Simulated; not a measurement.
# Ge4Yb2Au4, PBE: a self-consistent calculation at fixed positions

Program: an electronic-structure code (development build), plane waves with its own PAW datasets. The cell is a known structure type with other elements put in, at an estimated volume. It was generated, and needn't be a real material.

## Input

Lengths are in Å, energies in eV and positions fractional. Keys for the starting density, mixing and convergence are left out.

```yaml
crystal:
  lattice:
    - [4.2858914, 4.2858914, 0.0]
    - [-4.2858914, 4.2858914, 0.0]
    - [2.1429457, 2.1429457, -4.93983804]
  atoms:
    - { symbol: Ge, position: [0.375, 0.0, 0.25] }
    - { symbol: Ge, position: [0.875, 0.5, 0.25] }
    - { symbol: Ge, position: [0.125, 0.5, 0.75] }
    - { symbol: Ge, position: [0.625, 0.0, 0.75] }
    - { symbol: Yb, position: [0.0, 0.0, 0.0], spin: 1.0 }
    - { symbol: Yb, position: [0.5, 0.5, 0.0], spin: -1.0 }
    - { symbol: Au, position: [0.0, 0.75, 0.5] }
    - { symbol: Au, position: [0.5, 0.25, 0.5] }
    - { symbol: Au, position: [0.0, 0.25, 0.5] }
    - { symbol: Au, position: [0.5, 0.75, 0.5] }
kpoints:
  mp_grid: { grid: [4, 3, 4], shift: [0.0, 0.0, 0.0] }
magnetization:
  spin_polarized: true
scf:
  occupations: { method: fermi_dirac, width: 0.0113 }
hamiltonian:
  pseudopotentials: { kind: paw }
  xc: pbe
basis:
  ecutwfc: 420
```

## Result

- Free energy: -97370.0859 eV per cell, -9737.0086 eV per atom (its zero depends on the PAW datasets)
- Energy extrapolated to zero smearing: -97370.0837 eV per cell
- Valence electrons: 180
- k-points at the start of the run: 14
- Spin: collinear
- Total spin moment of the cell: about -0.3 μB

Electrons near each atom are the smooth valence density's integral over a sphere (radii in Å: Ge 1.40, Yb 1.40, Au 1.40). The spheres may overlap, only waves up to 11 Å⁻¹ are summed, and the values aren't ionic charges. The spin moments are the program's own, from other spheres that don't overlap.

| Atom | Electrons | Spin moment, μB |
|---|---|---|
| Ge 1 | 13.45 | 0.00 |
| Ge 2 | 13.45 | 0.00 |
| Ge 3 | 13.45 | 0.00 |
| Ge 4 | 13.45 | 0.00 |
| Yb 5 | 21.99 | -0.12 |
| Yb 6 | 21.99 | -0.12 |
| Au 7 | 18.24 | -0.01 |
| Au 8 | 18.24 | -0.01 |
| Au 9 | 18.24 | -0.01 |
| Au 10 | 18.24 | -0.01 |

Long-wave Fourier components of the smooth valence density, as its integral over the cell times exp(-iG·r), in electrons:

| h k l | d, Å | Re | Im |
|---|---|---|---|
| 0 0 1 | 4.940 | -22.0 | 0.00 |
| 1 1 0 | 3.932 | 6.34 | 0.00 |
| 1 1 1 | 3.932 | 6.34 | 0.00 |
| 1 -1 0 | 3.932 | 6.34 | 0.00 |
| 1 -1 1 | 3.932 | 6.34 | 0.00 |
| 0 2 0 | 3.031 | 24.6 | 0.00 |
| 2 0 1 | 3.031 | 24.6 | 0.00 |
| 1 1 2 | 2.611 | 55.1 | 0.00 |
| 1 1 -1 | 2.611 | 55.1 | 0.00 |
| 1 -1 2 | 2.611 | 55.1 | 0.00 |
| 1 -1 -1 | 2.611 | 55.1 | 0.00 |
| 0 2 1 | 2.583 | 70.1 | 0.00 |
| 0 2 -1 | 2.583 | 70.1 | 0.00 |
| 2 0 0 | 2.583 | 70.1 | 0.00 |

This state isn't known to be the ground state.
